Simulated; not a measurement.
# P2Cu2Th, HSE06: a self-consistent calculation at fixed positions

Program: an electronic-structure code (development build), plane waves with its own PAW datasets. The cell is strained, with displaced atoms. It was generated, and needn't be a real material.

## Input

Lengths are in Å, energies in eV and positions fractional. Keys for the starting density, mixing and convergence are left out.

```yaml
crystal:
  lattice:
    - [1.960802, 3.531819, 0.098094]
    - [-2.153255, 3.642932, 0.080696]
    - [0.027942, 0.165779, 6.630614]
  atoms:
    - { symbol: P, position: [0.318693, 0.333429, 0.297833] }
    - { symbol: P, position: [0.664438, 0.647776, 0.727829] }
    - { symbol: Cu, position: [0.321022, 0.350676, 0.634416] }
    - { symbol: Cu, position: [0.654366, 0.652006, 0.357084] }
    - { symbol: Th, position: [0.043696, 0.036147, 0.993502] }
kpoints:
  mp_grid: { grid: [3, 3, 2], shift: [0, 0, 0] }
magnetization:
  spin_polarized: false
scf:
  occupations: { method: fermi_dirac, width: 0.0984 }
hamiltonian:
  pseudopotentials: { kind: paw }
  xc: hse06
basis:
  ecutwfc: 420
```

## Result

The hybrid ran on the mesh above. Its free energy and density were then corrected to a 5×5×3 mesh, by adding the change that a PBE run showed between the two meshes.

- Free energy: -28000.2074 eV per cell, -5600.0415 eV per atom (its zero depends on the PAW datasets)
- Valence electrons: 60
- k-points at the start of the run: 10
- Spin: not polarised

Electrons near each atom are the smooth valence density's integral over a sphere (radii in Å: P 1.39, Cu 1.40, Th 1.40). The spheres may overlap, only waves up to 11 Å⁻¹ are summed, and the values aren't ionic charges.

| Atom | Electrons |
|---|---|
| P 1 | 4.73 |
| P 2 | 4.75 |
| Cu 3 | 18.78 |
| Cu 4 | 18.70 |
| Th 5 | 8.45 |

Long-wave Fourier components of the smooth valence density, as its integral over the cell times exp(-iG·r), in electrons:

| h k l | d, Å | Re | Im |
|---|---|---|---|
| 0 0 1 | 6.624 | -15.6 | -0.12 |
| 0 1 0 | 3.651 | -16.1 | -1.23 |
| 1 1 0 | 3.580 | -10.7 | -3.71 |
| 1 0 0 | 3.484 | -13.0 | -2.67 |
| 0 0 2 | 3.312 | -4.69 | 0.77 |
| 0 1 1 | 3.219 | 31.2 | -0.18 |
| 1 1 1 | 3.218 | -5.17 | -3.06 |
| 0 1 -1 | 3.175 | 0.39 | -0.31 |
| 1 0 1 | 3.127 | 30.0 | 2.18 |
| 1 1 -1 | 3.085 | 28.9 | -1.48 |
| 1 0 -1 | 3.042 | -2.94 | -1.21 |
| 1 1 2 | 2.494 | 28.1 | 2.27 |
| 0 1 2 | 2.473 | -14.4 | -1.37 |
| 1 0 2 | 2.441 | -16.3 | -3.24 |

This state isn't known to be the ground state.
